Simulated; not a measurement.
# Si8, PBE: a self-consistent calculation at fixed positions

Program: an electronic-structure code (development build), plane waves with its own PAW datasets. The cell is a known structure type with other elements put in, then strained and with its atoms displaced. It was generated, and needn't be a real material.

## Input

Lengths are in Å, energies in eV and positions fractional. Keys for the starting density, mixing and convergence are left out.

```yaml
crystal:
  lattice:
    - [6.524383, 0.175487, -0.026]
    - [0.096086, 3.620016, 0.017874]
    - [-0.019712, 0.02475, 5.076578]
  atoms:
    - { symbol: Si, position: [0.02967, 0.223953, 0.612869] }
    - { symbol: Si, position: [0.451199, 0.734885, 0.138963] }
    - { symbol: Si, position: [0.535339, 0.24805, 0.884051] }
    - { symbol: Si, position: [0.967816, 0.773634, 0.383774] }
    - { symbol: Si, position: [0.183985, 0.248759, 0.11655] }
    - { symbol: Si, position: [0.309728, 0.728401, 0.63279] }
    - { symbol: Si, position: [0.674458, 0.236473, 0.392742] }
    - { symbol: Si, position: [0.828283, 0.766321, 0.870119] }
kpoints:
  mp_grid: { grid: [3, 5, 4], shift: [0.0, 0.5, 0.0] }
magnetization:
  spin_polarized: false
scf:
  occupations: { method: fermi_dirac }
  lower_state_search: "off"
hamiltonian:
  pseudopotentials: { kind: paw }
  xc: pbe
basis:
  ecutwfc: 420
```

## Result

- Free energy: -5080.6215 eV per cell, -635.0777 eV per atom (its zero depends on the PAW datasets)
- Energy extrapolated to zero smearing: -5080.5621 eV per cell
- Valence electrons: 32
- k-points at the start of the run: 31
- Spin: not polarised

Electrons near each atom are the smooth valence density's integral over a sphere (radii in Å: Si 1.40). The spheres may overlap, only waves up to 11 Å⁻¹ are summed, and the values aren't ionic charges.

| Atom | Electrons |
|---|---|
| Si 1 | 3.99 |
| Si 2 | 3.76 |
| Si 3 | 3.75 |
| Si 4 | 3.93 |
| Si 5 | 3.32 |
| Si 6 | 3.33 |
| Si 7 | 3.29 |
| Si 8 | 3.26 |

Long-wave Fourier components of the smooth valence density, as its integral over the cell times exp(-iG·r), in electrons:

| h k l | d, Å | Re | Im |
|---|---|---|---|
| 1 0 0 | 6.517 | 0.28 | -0.43 |
| 0 0 1 | 5.076 | -0.39 | 0.15 |
| 1 0 -1 | 4.021 | -2.94 | -0.67 |
| 1 0 1 | 3.989 | -3.44 | -0.05 |
| 0 1 0 | 3.616 | 0.52 | -0.02 |
| 2 0 0 | 3.259 | 1.51 | 0.20 |
| 1 1 0 | 3.236 | 0.84 | 0.65 |
| 1 -1 0 | 3.093 | 0.39 | 0.16 |
| 0 1 1 | 2.959 | -0.20 | -0.05 |
| 0 1 -1 | 2.931 | -0.27 | -0.06 |
| 2 0 -1 | 2.753 | 0.50 | 0.32 |
| 1 1 1 | 2.735 | -1.79 | 0.04 |
| 2 0 1 | 2.732 | -0.78 | 0.07 |
| 1 1 -1 | 2.723 | -1.43 | -0.06 |

This state isn't known to be the ground state.
